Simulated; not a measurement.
# Br4Rb2In2Pd, PBEsol with spin-orbit coupling: a self-consistent calculation at fixed positions

Program: an electronic-structure code (development build), plane waves with its own PAW datasets. The cell is a known structure type with other elements put in, then strained and with its atoms displaced. It was generated, and needn't be a real material.

## Input

Lengths are in Å, energies in eV and positions fractional. Keys for the starting density, mixing and convergence are left out.

```yaml
crystal:
  lattice:
    - [-3.998262, 3.88134, 4.296983]
    - [3.954233, -3.842689, 4.219919]
    - [4.096246, 3.940673, -4.260957]
  atoms:
    - { symbol: Br, position: [0.216543, 0.2191, 0.420332] }
    - { symbol: Br, position: [0.192404, 0.784529, 0.99968] }
    - { symbol: Br, position: [0.803742, 0.795663, 0.599314] }
    - { symbol: Br, position: [0.794881, 0.197211, 0.003984] }
    - { symbol: Rb, position: [0.236588, 0.730919, 0.497764] }
    - { symbol: Rb, position: [0.754058, 0.23849, 0.508586] }
    - { symbol: In, position: [0.355532, 0.346733, 0.994102] }
    - { symbol: In, position: [0.649344, 0.652627, 0.003753] }
    - { symbol: Pd, position: [0.99448, 0.996726, 0.992274] }
kpoints:
  mp_grid: { grid: [3, 3, 3], shift: [0.5, 0.5, 0.5] }
magnetization:
  noncollinear: true
  spin_orbit: true
scf:
  occupations: { method: fermi_dirac }
hamiltonian:
  pseudopotentials: { kind: paw_fr }
  xc: pbesol
basis:
  ecutwfc: 420
```

## Result

- Free energy: -35350.6035 eV per cell, -3927.8448 eV per atom (its zero depends on the PAW datasets)
- Energy extrapolated to zero smearing: -35350.5553 eV per cell
- Valence electrons: 90
- k-points at the start of the run: 14
- Spin: spinor wavefunctions, with every site's spin moment under 0.01 μB

Electrons near each atom are the smooth valence density's integral over a sphere (radii in Å: Br 1.40, Rb 1.40, In 1.40, Pd 1.40). The spheres may overlap, only waves up to 11 Å⁻¹ are summed, and the values aren't ionic charges.

| Atom | Electrons |
|---|---|
| Br 1 | 6.14 |
| Br 2 | 6.25 |
| Br 3 | 6.29 |
| Br 4 | 6.31 |
| Rb 5 | 7.45 |
| Rb 6 | 7.45 |
| In 7 | 11.43 |
| In 8 | 11.43 |
| Pd 9 | 17.94 |

Long-wave Fourier components of the smooth valence density, as its integral over the cell times exp(-iG·r), in electrons:

| h k l | d, Å | Re | Im |
|---|---|---|---|
| 1 0 -1 | 5.880 | 8.39 | 0.24 |
| 0 1 0 | 5.819 | 8.62 | 0.32 |
| 1 0 0 | 5.787 | 9.90 | 0.71 |
| 0 1 -1 | 5.733 | 9.25 | -0.13 |
| 0 0 1 | 5.679 | 25.3 | 1.62 |
| 1 -1 0 | 5.540 | 25.4 | 0.73 |
| 1 1 -1 | 4.258 | 15.6 | -0.95 |
| 1 -1 -1 | 4.024 | 28.9 | -1.73 |
| 1 -1 1 | 3.910 | 29.0 | 0.46 |
| 1 1 -2 | 3.408 | 19.2 | 1.94 |
| 1 1 0 | 3.406 | 18.0 | 3.34 |
| 2 0 -1 | 3.399 | 19.5 | 0.19 |
| 0 2 -1 | 3.354 | 17.7 | 0.96 |
| 1 0 -2 | 3.333 | -1.46 | -0.68 |

This state isn't known to be the ground state.
